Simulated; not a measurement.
# Rb2Br6Fe2, a composed functional: a self-consistent calculation at fixed positions

Program: an electronic-structure code (development build), plane waves with its own PAW datasets. The cell is a slab in vacuum. It was generated, and needn't be a real material.

## Input

Lengths are in Å, energies in eV and positions fractional. Keys for the starting density, mixing and convergence are left out.

```yaml
crystal:
  lattice:
    - [7.376699, 0.0, 0.0]
    - [3.487333, -6.542266, 0.0]
    - [0.0, 0.0, 14.053327]
  atoms:
    - { symbol: Rb, position: [0.334337, 0.350081, 0.070063] }
    - { symbol: Rb, position: [0.679882, 0.663393, 0.296248] }
    - { symbol: Br, position: [0.190488, 0.147051, 0.297426] }
    - { symbol: Br, position: [0.327423, 0.857681, 0.050509] }
    - { symbol: Br, position: [0.17748, 0.669575, 0.300031] }
    - { symbol: Br, position: [0.862185, 0.826788, 0.060802] }
    - { symbol: Br, position: [0.700839, 0.165339, 0.309937] }
    - { symbol: Br, position: [0.824907, 0.335092, 0.057266] }
    - { symbol: Fe, position: [0.013303, 0.002201, 0.167459] }
    - { symbol: Fe, position: [0.035349, 0.98629, 0.406373] }
kpoints:
  mp_grid: { grid: [3, 3, 1], shift: [0.5, 0.0, 0.0] }
magnetization:
  spin_polarized: false
scf:
  occupations: { method: fermi_dirac }
  lower_state_search: "off"
hamiltonian:
  pseudopotentials: { kind: paw }
  xc:
    exchange: { pbe: { weight: 1.0, kappa: 0.847, mu: 0.165 } }
    correlation: pbe
basis:
  ecutwfc: 420
```

## Result

- Free energy: -31918.8249 eV per cell, -3191.8825 eV per atom (its zero depends on the PAW datasets)
- Energy extrapolated to zero smearing: -31918.4999 eV per cell
- Valence electrons: 92
- k-points at the start of the run: 5
- Spin: not polarised

Electrons near each atom are the smooth valence density's integral over a sphere (radii in Å: Rb 1.40, Br 1.40, Fe 1.40). The spheres may overlap, only waves up to 11 Å⁻¹ are summed, and the values aren't ionic charges.

| Atom | Electrons |
|---|---|
| Rb 1 | 7.43 |
| Rb 2 | 7.42 |
| Br 3 | 6.03 |
| Br 4 | 5.98 |
| Br 5 | 6.02 |
| Br 6 | 6.00 |
| Br 7 | 6.02 |
| Br 8 | 5.98 |
| Fe 9 | 15.03 |
| Fe 10 | 15.10 |

Long-wave Fourier components of the smooth valence density, as the integral over the cell of the density times exp(-iG·r), in electrons:

| h k l | d, Å | Re | Im |
|---|---|---|---|
| 0 0 1 | 14.053 | 12.7 | -60.3 |
| 0 0 2 | 7.027 | -3.86 | -1.42 |
| 0 1 0 | 6.542 | 28.3 | 1.54 |
| 1 0 0 | 6.510 | 28.8 | -4.70 |
| 1 1 0 | 6.341 | 29.5 | -3.55 |
| 0 1 1 | 5.931 | -4.22 | -21.6 |
| 0 1 -1 | 5.931 | -6.72 | 17.6 |
| 1 0 1 | 5.907 | -6.54 | -20.1 |
| 1 0 -1 | 5.907 | -1.92 | 20.0 |
| 1 1 1 | 5.780 | -7.35 | -18.0 |
| 1 1 -1 | 5.780 | -1.80 | 22.2 |
| 0 1 2 | 4.788 | -4.40 | 0.93 |
| 0 1 -2 | 4.788 | 1.44 | -3.54 |
| 1 0 2 | 4.775 | -2.13 | -1.69 |

This state isn't known to be the ground state. Spin polarisation was switched off, and a magnetic state may lie much lower.
